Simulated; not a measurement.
# S2Li3, a composed functional: a self-consistent calculation at fixed positions

Program: an electronic-structure code (development build), plane waves with its own PAW datasets. The cell is a crystal's, with a point defect. It was generated, and needn't be a real material.

## Input

Lengths are in Å, energies in eV and positions fractional. Keys for the starting density, mixing and convergence are left out.

```yaml
crystal:
  lattice:
    - [-3.030552, 0.048948, 2.987892]
    - [2.869368, 0.16957, 2.826709]
    - [0.120622, 5.91349, 0.218518]
  atoms:
    - { symbol: S, position: [0.96464, 0.996491, 0.98726] }
    - { symbol: S, position: [0.518187, 0.526835, 0.488951] }
    - { symbol: Li, position: [0.997746, 0.506129, 0.207099] }
    - { symbol: Li, position: [0.070601, 0.493225, 0.708668] }
    - { symbol: Li, position: [0.486175, 0.008863, 0.316754] }
kpoints:
  mp_grid: { grid: [4, 5, 3], shift: [0.0, 0.5, 0.5] }
magnetization:
  spin_polarized: false
scf:
  occupations: { method: fermi_dirac }
  lower_state_search: "off"
hamiltonian:
  pseudopotentials: { kind: paw }
  xc: { exchange: slater, correlation: vwn5 }
basis:
  ecutwfc: 420
```

## Result

- Free energy: -2348.4839 eV per cell, -469.6968 eV per atom (its zero depends on the PAW datasets)
- Energy extrapolated to zero smearing: -2348.4137 eV per cell
- Valence electrons: 21
- k-points at the start of the run: 31
- Spin: not polarised

Electrons near each atom are the smooth valence density's integral over a sphere (radii in Å: S 1.32, Li 1.40). The spheres may overlap, only waves up to 11 Å⁻¹ are summed, and the values aren't ionic charges.

| Atom | Electrons |
|---|---|
| S 1 | 5.11 |
| S 2 | 5.26 |
| Li 3 | 2.82 |
| Li 4 | 2.73 |
| Li 5 | 2.97 |

Long-wave Fourier components of the smooth valence density, as its integral over the cell times exp(-iG·r), in electrons:

| h k l | d, Å | Re | Im |
|---|---|---|---|
| 0 0 1 | 5.897 | -1.01 | -2.19 |
| 1 0 0 | 4.254 | 1.80 | 0.29 |
| 0 1 0 | 4.017 | -2.10 | 0.65 |
| 1 0 1 | 3.490 | 8.16 | 2.74 |
| 0 1 1 | 3.456 | 5.74 | -1.68 |
| 1 0 -1 | 3.411 | 6.58 | -1.40 |
| 0 1 -1 | 3.199 | 4.82 | 0.91 |
| 0 0 2 | 2.948 | 0.68 | 0.30 |
| 1 -1 0 | 2.945 | -0.24 | 1.16 |
| 1 1 0 | 2.898 | -0.54 | 0.59 |
| 1 1 1 | 2.683 | -0.07 | 2.60 |
| 1 -1 -1 | 2.682 | 1.72 | -1.64 |
| 1 -1 1 | 2.589 | -0.54 | 1.79 |
| 1 1 -1 | 2.526 | 1.35 | -0.89 |

This state isn't known to be the ground state.
